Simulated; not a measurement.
# Ag4Ba4, r2SCAN: a self-consistent calculation at fixed positions

Program: an electronic-structure code (development build), plane waves with its own PAW datasets. The cell matches entry 2105337 of the Crystallography Open Database, at 1.008 times its volume per atom.

## Input

Lengths are in Å, energies in eV and positions fractional. Keys for the starting density, mixing and convergence are left out.

```yaml
crystal:
  lattice:
    - [8.678878, 0.0, 0.0]
    - [0.0, 4.99459, 0.0]
    - [0.0, 0.0, 6.667808]
  atoms:
    - { symbol: Ag, position: [0.033, 0.25, 0.631] }
    - { symbol: Ag, position: [0.467, 0.75, 0.131] }
    - { symbol: Ag, position: [0.533, 0.25, 0.869] }
    - { symbol: Ag, position: [0.967, 0.75, 0.369] }
    - { symbol: Ba, position: [0.18, 0.25, 0.129] }
    - { symbol: Ba, position: [0.32, 0.75, 0.629] }
    - { symbol: Ba, position: [0.68, 0.25, 0.371] }
    - { symbol: Ba, position: [0.82, 0.75, 0.871] }
kpoints:
  mp_grid: { grid: [2, 4, 3], shift: [0.0, 0.5, 0.5] }
magnetization:
  spin_polarized: false
scf:
  occupations: { method: fermi_dirac, width: 0.0551 }
  lower_state_search: "off"
hamiltonian:
  pseudopotentials: { kind: paw }
  xc: r2scan
basis:
  ecutwfc: 500
```

## Result

- Free energy: -54275.7005 eV per cell, -6784.4626 eV per atom (its zero depends on the PAW datasets)
- Energy extrapolated to zero smearing: -54275.6762 eV per cell
- Valence electrons: 116
- k-points at the start of the run: 8
- Spin: not polarised

Electrons near each atom are the smooth valence density's integral over a sphere (radii in Å: Ag 1.40, Ba 1.40). The spheres may overlap, only waves up to 11 Å⁻¹ are summed, and the values aren't ionic charges.

| Atom | Electrons |
|---|---|
| Ag 1 | 18.04 |
| Ag 2 | 18.04 |
| Ag 3 | 18.04 |
| Ag 4 | 18.04 |
| Ba 5 | 7.33 |
| Ba 6 | 7.33 |
| Ba 7 | 7.33 |
| Ba 8 | 7.33 |

Long-wave Fourier components of the smooth valence density, as the integral over the cell of the density times exp(-iG·r), in electrons:

| h k l | d, Å | Re | Im |
|---|---|---|---|
| 1 0 1 | 5.287 | -36.3 | 0.00 |
| 1 0 -1 | 5.287 | -36.3 | 0.00 |
| 2 0 0 | 4.339 | 42.6 | 0.00 |
| 0 1 1 | 3.998 | 29.3 | 0.00 |
| 0 1 -1 | 3.998 | -29.3 | 0.00 |
| 2 0 1 | 3.637 | 6.69 | 0.00 |
| 2 0 -1 | 3.637 | -6.69 | 0.00 |
| 1 1 1 | 3.631 | -3.40 | 0.00 |
| 1 1 -1 | 3.631 | -3.40 | 0.00 |
| 1 -1 1 | 3.631 | 3.40 | 0.00 |
| 1 -1 -1 | 3.631 | 3.40 | 0.00 |
| 0 0 2 | 3.334 | -5.22 | 0.00 |
| 2 1 0 | 3.276 | -33.8 | 0.00 |
| 2 -1 0 | 3.276 | 33.8 | 0.00 |

This state isn't known to be the ground state.
